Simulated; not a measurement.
# Na, r2SCAN: a self-consistent calculation at fixed positions

Program: an electronic-structure code (development build), plane waves with its own PAW datasets. The system is an isolated atom, molecule or cluster in a periodic box.

## Input

Lengths are in Å, energies in eV and positions fractional. Keys for the starting density, mixing and convergence are left out.

```yaml
crystal:
  lattice:
    - [11.90522, 0.0, 0.0]
    - [0.0, 11.601989, 0.0]
    - [0.0, 0.0, 10.119432]
  atoms:
    - { symbol: Na, position: [0.425806, 0.857403, 0.420371] }
kpoints:
  mp_grid: { grid: [1, 1, 1], shift: [0.0, 0.0, 0.0] }
magnetization:
  spin_polarized: false
scf:
  occupations: { method: fermi_dirac }
  lower_state_search: "off"
hamiltonian:
  pseudopotentials: { kind: paw }
  xc: r2scan
basis:
  ecutwfc: 500
```

## Result

- Free energy: -1487.3404 eV per cell, -1487.3404 eV per atom (its zero depends on the PAW datasets)
- Energy extrapolated to zero smearing: -1487.2711 eV per cell
- Valence electrons: 9
- k-points at the start of the run: 1
- Spin: not polarised

Electrons near each atom are the smooth valence density's integral over a sphere (radii in Å: Na 1.40). The spheres may overlap, only waves up to 11 Å⁻¹ are summed, and the values aren't ionic charges.

| Atom | Electrons |
|---|---|
| Na 1 | 8.14 |

Long-wave Fourier components of the smooth valence density, as its integral over the cell times exp(-iG·r), in electrons:

| h k l | d, Å | Re | Im |
|---|---|---|---|
| 1 0 0 | 11.905 | -7.74 | -3.89 |
| 0 1 0 | 11.602 | 5.40 | 6.75 |
| 0 0 1 | 10.119 | -7.49 | -4.09 |
| 1 1 0 | 8.309 | -1.73 | -8.19 |
| 1 -1 0 | 8.309 | -7.61 | 3.49 |
| 1 0 1 | 7.710 | 4.71 | 6.82 |
| 1 0 -1 | 7.710 | 8.28 | -0.28 |
| 0 1 1 | 7.626 | -1.44 | -8.15 |
| 0 1 -1 | 7.626 | -7.64 | -3.19 |
| 1 1 1 | 6.422 | -2.32 | 7.73 |
| 1 1 -1 | 6.422 | 5.25 | 6.12 |
| 1 -1 1 | 6.422 | 8.05 | 0.57 |
| 1 -1 -1 | 6.422 | 4.82 | -6.47 |
| 2 0 0 | 5.953 | 4.75 | 6.40 |

This state isn't known to be the ground state.
